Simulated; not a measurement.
# GaSiGeH, HSE06 with spin-orbit coupling: a self-consistent calculation at fixed positions

Program: an electronic-structure code (development build), plane waves with its own PAW datasets. The cell is a known structure type with other elements put in, at an estimated volume. It was generated, and needn't be a real material.

## Input

Lengths are in Å, energies in eV and positions fractional. Keys for the starting density, mixing and convergence are left out.

```yaml
crystal:
  lattice:
    - [1.966507, 3.406086, 0.0]
    - [-1.966507, 3.406086, 0.0]
    - [0.0, 0.0, 4.735561]
  atoms:
    - { symbol: Ga, position: [0.6667, 0.6666, 0.5506] }
    - { symbol: Si, position: [0.0, 0.0, 0.0] }
    - { symbol: Ge, position: [0.3333, 0.3334, 0.4463] }
    - { symbol: H, position: [0.6667, 0.6666, 0.883] }
kpoints:
  mp_grid: { grid: [3, 3, 2], shift: [0, 0, 0] }
magnetization:
  noncollinear: true
  spin_orbit: true
scf:
  occupations: { method: fermi_dirac }
hamiltonian:
  pseudopotentials: { kind: paw_fr }
  xc: hse06
basis:
  ecutwfc: 420
```

## Result

The hybrid ran on the mesh above. Its free energy and density were then corrected to a 5×5×4 mesh, by adding the change that a PBE run showed between the two meshes.

- Free energy: -8727.0305 eV per cell, -2181.7576 eV per atom (its zero depends on the PAW datasets)
- Valence electrons: 32
- k-points at the start of the run: 8
- Spin: spinor wavefunctions, with every site's spin moment under 0.01 μB

Electrons near each atom are the smooth valence density's integral over a sphere (radii in Å: Ga 1.40, Si 1.40, Ge 1.40, H 0.66). The spheres may overlap, only waves up to 11 Å⁻¹ are summed, and the values aren't ionic charges.

| Atom | Electrons |
|---|---|
| Ga 1 | 12.48 |
| Si 2 | 2.64 |
| Ge 3 | 13.09 |
| H 4 | 0.68 |

Long-wave Fourier components of the smooth valence density, as its integral over the cell times exp(-iG·r), in electrons:

| h k l | d, Å | Re | Im |
|---|---|---|---|
| 0 0 1 | 4.736 | -18.7 | 0.10 |
| 0 1 0 | 3.406 | -9.10 | 0.06 |
| 1 1 0 | 3.406 | -9.08 | -0.06 |
| 1 0 0 | 3.406 | -9.08 | 0.06 |
| 0 1 1 | 2.765 | 3.56 | 0.76 |
| 0 1 -1 | 2.765 | 14.3 | 0.84 |
| 1 1 1 | 2.765 | 14.3 | -0.84 |
| 1 1 -1 | 2.765 | 3.54 | -0.76 |
| 1 0 1 | 2.765 | 3.54 | 0.76 |
| 1 0 -1 | 2.765 | 14.3 | 0.84 |
| 0 0 2 | 2.368 | 13.2 | 1.07 |
| 1 2 0 | 1.966 | 14.4 | 0.00 |
| 1 -1 0 | 1.966 | 14.4 | 0.00 |
| 2 1 0 | 1.966 | 14.4 | 0.00 |

This state isn't known to be the ground state.
